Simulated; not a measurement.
# LiO4As, PBE: a self-consistent calculation at fixed positions

Program: an electronic-structure code (development build), plane waves with its own PAW datasets. The system is an isolated atom, molecule or cluster in a periodic box.

## Input

Lengths are in Å, energies in eV and positions fractional. Keys for the starting density, mixing and convergence are left out.

```yaml
crystal:
  lattice:
    - [12.87917, 0.0, 0.0]
    - [0.0, 12.87917, 0.0]
    - [0.0, 0.0, 12.87917]
  atoms:
    - { symbol: Li, position: [0.377897884, 0.456250778, 0.431857338] }
    - { symbol: O, position: [0.608714739, 0.524052602, 0.683997877] }
    - { symbol: O, position: [0.608714739, 0.338355148, 0.592062386] }
    - { symbol: As, position: [0.608714739, 0.465625612, 0.566239236] }
    - { symbol: O, position: [0.5, 0.5, 0.5] }
    - { symbol: O, position: [0.717429477, 0.5, 0.5] }
kpoints:
  mp_grid: { grid: [1, 1, 1], shift: [0.0, 0.0, 0.0] }
magnetization:
  spin_polarized: false
scf:
  occupations: { method: fermi_dirac }
  lower_state_search: "off"
hamiltonian:
  pseudopotentials: { kind: paw }
  xc: pbe
basis:
  ecutwfc: 420
```

## Result

- Free energy: -7323.0197 eV per cell, -1220.5033 eV per atom (its zero depends on the PAW datasets)
- Energy extrapolated to zero smearing: -7322.8346 eV per cell
- Valence electrons: 42
- k-points at the start of the run: 1
- Spin: not polarised

Electrons near each atom are the smooth valence density's integral over a sphere (radii in Å: Li 1.40, O 0.95, As 1.40). The spheres may overlap, only waves up to 11 Å⁻¹ are summed, and the values aren't ionic charges.

| Atom | Electrons |
|---|---|
| Li 1 | 2.55 |
| O 2 | 5.54 |
| O 3 | 5.58 |
| As 4 | 16.80 |
| O 5 | 5.69 |
| O 6 | 5.54 |

Long-wave Fourier components of the smooth valence density, as its integral over the cell times exp(-iG·r), in electrons:

| h k l | d, Å | Re | Im |
|---|---|---|---|
| 0 0 1 | 12.879 | -35.0 | 13.8 |
| 0 1 0 | 12.879 | -37.6 | -7.91 |
| 1 0 0 | 12.879 | -29.6 | 21.2 |
| 0 1 1 | 9.107 | 34.3 | -4.56 |
| 0 1 -1 | 9.107 | 28.5 | 18.9 |
| 1 0 1 | 9.107 | 14.8 | -27.6 |
| 1 0 -1 | 9.107 | 34.0 | -6.67 |
| 1 1 0 | 9.107 | 30.5 | -12.7 |
| 1 -1 0 | 9.107 | 22.3 | -24.6 |
| 1 1 1 | 7.436 | -19.4 | 20.7 |
| 1 1 -1 | 7.436 | -31.5 | -1.32 |
| 1 -1 1 | 7.436 | -7.45 | 27.3 |
| 1 -1 -1 | 7.436 | -28.5 | 13.7 |
| 0 0 2 | 6.440 | 20.3 | -17.6 |

This state isn't known to be the ground state.
